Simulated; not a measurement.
# Se7Mo4, r2SCAN: a self-consistent calculation at fixed positions

Program: an electronic-structure code (development build), plane waves with its own PAW datasets. The cell is a crystal's, with a point defect. It was generated, and needn't be a real material.

## Input

Lengths are in Å, energies in eV and positions fractional. Keys for the starting density, mixing and convergence are left out.

```yaml
crystal:
  lattice:
    - [4.691741, 2.862189, 0.024397]
    - [-3.346599, 6.103302, 0.027019]
    - [-1.607917, 1.085596, 6.579007]
  atoms:
    - { symbol: Se, position: [0.40438, 0.422624, 0.271056] }
    - { symbol: Se, position: [0.845865, 0.164885, 0.264996] }
    - { symbol: Se, position: [0.864075, 0.683877, 0.270427] }
    - { symbol: Mo, position: [0.150119, 0.241586, 0.992335] }
    - { symbol: Mo, position: [0.130905, 0.766522, 0.992795] }
    - { symbol: Mo, position: [0.663532, 0.010134, 0.981623] }
    - { symbol: Mo, position: [0.680517, 0.494643, 0.004396] }
    - { symbol: Se, position: [0.31506, 0.036714, 0.781158] }
    - { symbol: Se, position: [0.29737, 0.544779, 0.751604] }
    - { symbol: Se, position: [0.807624, 0.297763, 0.757249] }
    - { symbol: Se, position: [0.786709, 0.798332, 0.761627] }
kpoints:
  mp_grid: { grid: [4, 3, 3], shift: [0.5, 0.5, 0.0] }
magnetization:
  spin_polarized: false
scf:
  occupations: { method: fermi_dirac, width: 0.0934 }
  lower_state_search: "off"
hamiltonian:
  pseudopotentials: { kind: paw }
  xc: r2scan
basis:
  ecutwfc: 500
```

## Result

- Free energy: -58220.1850 eV per cell, -5292.7441 eV per atom (its zero depends on the PAW datasets)
- Energy extrapolated to zero smearing: -58220.1255 eV per cell
- Valence electrons: 168
- k-points at the start of the run: 18
- Spin: not polarised

Electrons near each atom are the smooth valence density's integral over a sphere (radii in Å: Se 1.40, Mo 1.40). The spheres may overlap, only waves up to 11 Å⁻¹ are summed, and the values aren't ionic charges.

| Atom | Electrons |
|---|---|
| Se 1 | 15.00 |
| Se 2 | 15.08 |
| Se 3 | 15.06 |
| Mo 4 | 12.72 |
| Mo 5 | 12.72 |
| Mo 6 | 12.95 |
| Mo 7 | 12.76 |
| Se 8 | 15.59 |
| Se 9 | 15.11 |
| Se 10 | 15.42 |
| Se 11 | 15.42 |

Long-wave Fourier components of the smooth valence density, as its integral over the cell times exp(-iG·r), in electrons:

| h k l | d, Å | Re | Im |
|---|---|---|---|
| 0 1 0 | 6.710 | -9.22 | -6.58 |
| 0 0 1 | 6.576 | 47.9 | 16.7 |
| 0 1 1 | 5.468 | -0.34 | 11.4 |
| 1 0 0 | 5.444 | 7.83 | 17.1 |
| 1 0 -1 | 4.489 | -10.2 | 6.48 |
| 1 1 0 | 4.399 | 5.19 | 13.4 |
| 0 1 -1 | 4.180 | 11.3 | -12.3 |
| 1 -1 0 | 4.074 | 10.7 | 0.36 |
| 1 0 1 | 3.949 | 14.4 | -6.14 |
| 1 -1 -1 | 3.946 | -0.17 | 10.1 |
| 1 1 1 | 3.776 | 11.2 | -12.0 |
| 1 1 -1 | 3.548 | -14.7 | 4.27 |
| 0 2 1 | 3.367 | -9.08 | 8.61 |
| 0 2 0 | 3.355 | -5.51 | -7.01 |

This state isn't known to be the ground state.
